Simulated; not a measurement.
# Mn4Pd3, r2SCAN: a self-consistent calculation at fixed positions

Program: an electronic-structure code (development build), plane waves with its own PAW datasets. The cell is a crystal's, with a point defect. It was generated, and needn't be a real material.

## Input

Lengths are in Å, energies in eV and positions fractional. Keys for the starting density, mixing and convergence are left out.

```yaml
crystal:
  lattice:
    - [5.648981, 2.784098, -0.127356]
    - [-0.02907, 5.626336, 0.017447]
    - [-0.084784, 0.010871, 3.412546]
  atoms:
    - { symbol: Mn, position: [0.965937, 0.938648, 0.921918] }
    - { symbol: Mn, position: [0.010479, 0.462441, 0.003254] }
    - { symbol: Mn, position: [0.541603, 0.22127, 0.001232] }
    - { symbol: Mn, position: [0.463583, 0.767954, 0.92082] }
    - { symbol: Pd, position: [0.185158, 0.695204, 0.484268] }
    - { symbol: Pd, position: [0.756685, 0.348035, 0.491519] }
    - { symbol: Pd, position: [0.74976, 0.819151, 0.458303] }
kpoints:
  mp_grid: { grid: [3, 4, 5], shift: [0.0, 0.5, 0.0] }
magnetization:
  spin_polarized: false
scf:
  occupations: { method: fermi_dirac }
  lower_state_search: "off"
hamiltonian:
  pseudopotentials: { kind: paw }
  xc: r2scan
basis:
  ecutwfc: 500
```

## Result

- Free energy: -36563.2895 eV per cell, -5223.3271 eV per atom (its zero depends on the PAW datasets)
- Energy extrapolated to zero smearing: -36563.0203 eV per cell
- Valence electrons: 114
- k-points at the start of the run: 30
- Spin: not polarised

Electrons near each atom are the smooth valence density's integral over a sphere (radii in Å: Mn 1.40, Pd 1.40). The spheres may overlap, only waves up to 11 Å⁻¹ are summed, and the values aren't ionic charges.

| Atom | Electrons |
|---|---|
| Mn 1 | 15.23 |
| Mn 2 | 14.36 |
| Mn 3 | 14.41 |
| Mn 4 | 14.32 |
| Pd 5 | 17.74 |
| Pd 6 | 17.51 |
| Pd 7 | 17.72 |

Long-wave Fourier components of the smooth valence density, as its integral over the cell times exp(-iG·r), in electrons:

| h k l | d, Å | Re | Im |
|---|---|---|---|
| 1 0 0 | 5.658 | 7.36 | 19.4 |
| 0 1 0 | 5.058 | -4.31 | 17.7 |
| 1 1 0 | 5.018 | 9.83 | 12.6 |
| 0 0 1 | 3.409 | 4.25 | 5.06 |
| 1 -1 0 | 3.148 | -19.1 | -0.55 |
| 2 1 0 | 3.119 | 3.21 | 0.17 |
| 1 0 -1 | 2.985 | -7.27 | -9.53 |
| 0 1 1 | 2.863 | 3.34 | -6.57 |
| 1 0 1 | 2.859 | -1.92 | -10.4 |
| 1 1 -1 | 2.842 | -11.5 | -6.64 |
| 2 0 0 | 2.829 | 6.83 | -4.92 |
| 1 2 0 | 2.813 | 5.68 | 7.90 |
| 1 1 1 | 2.799 | -4.09 | 5.35 |
| 0 1 -1 | 2.792 | 10.2 | -15.4 |

This state isn't known to be the ground state.
